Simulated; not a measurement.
# NHoLi2, r2SCAN0: a self-consistent calculation at fixed positions

Program: an electronic-structure code (development build), plane waves with its own PAW datasets. The cell is a known structure type with other elements put in, at an estimated volume. It was generated, and needn't be a real material.

## Input

Lengths are in Å, energies in eV and positions fractional. Keys for the starting density, mixing and convergence are left out.

```yaml
crystal:
  lattice:
    - [1.859162, 3.220161, 0.0]
    - [-1.859162, 3.220161, 0.0]
    - [0.0, 0.0, 4.686108]
  atoms:
    - { symbol: "N", position: [0.0, 0.0, 0.0] }
    - { symbol: Ho, position: [0.0, 0.0, 0.5] }
    - { symbol: Li, position: [0.3333, 0.3334, 0.0] }
    - { symbol: Li, position: [0.6666, 0.6667, 0.0] }
kpoints:
  mp_grid: { grid: [3, 3, 2], shift: [0, 0, 0] }
magnetization:
  spin_polarized: false
scf:
  occupations: { method: cold, width: 0.1786 }
hamiltonian:
  pseudopotentials: { kind: paw }
  xc: r2scan0
basis:
  ecutwfc: 500
```

## Result

The hybrid ran on the mesh above. Its free energy and density were then corrected to a 6×6×4 mesh, by adding the change that an r2SCAN run showed between the two meshes.

- Free energy: -12119.3256 eV per cell, -3029.8314 eV per atom (its zero depends on the PAW datasets)
- Valence electrons: 32
- Spin: not polarised

Electrons near each atom are the smooth valence density's integral over a sphere (radii in Å: N 1.02, Ho 1.40, Li 1.40). The spheres may overlap, only waves up to 11 Å⁻¹ are summed, and the values aren't ionic charges.

| Atom | Electrons |
|---|---|
| N 1 | 4.85 |
| Ho 2 | 18.82 |
| Li 3 | 3.28 |
| Li 4 | 3.28 |

Long-wave Fourier components of the smooth valence density, as its integral over the cell times exp(-iG·r), in electrons:

| h k l | d, Å | Re | Im |
|---|---|---|---|
| 0 0 1 | 4.686 | -7.78 | 0.00 |
| 0 1 0 | 3.220 | 15.9 | 0.00 |
| 1 0 0 | 3.220 | 15.9 | 0.00 |
| 1 1 0 | 3.220 | 15.8 | 0.00 |
| 0 1 1 | 2.654 | -10.8 | 0.00 |
| 0 1 -1 | 2.654 | -10.8 | 0.00 |
| 1 0 1 | 2.654 | -10.8 | 0.00 |
| 1 0 -1 | 2.654 | -10.8 | 0.00 |
| 1 1 1 | 2.654 | -10.8 | 0.00 |
| 1 1 -1 | 2.654 | -10.8 | 0.00 |
| 0 0 2 | 2.343 | 17.0 | 0.00 |
| 0 1 2 | 1.895 | 8.94 | 0.00 |
| 0 1 -2 | 1.895 | 8.94 | 0.00 |
| 1 0 2 | 1.895 | 8.94 | 0.00 |

A later search on this cell and these settings reached a state 68 meV per atom lower, so the state above isn't the ground state.
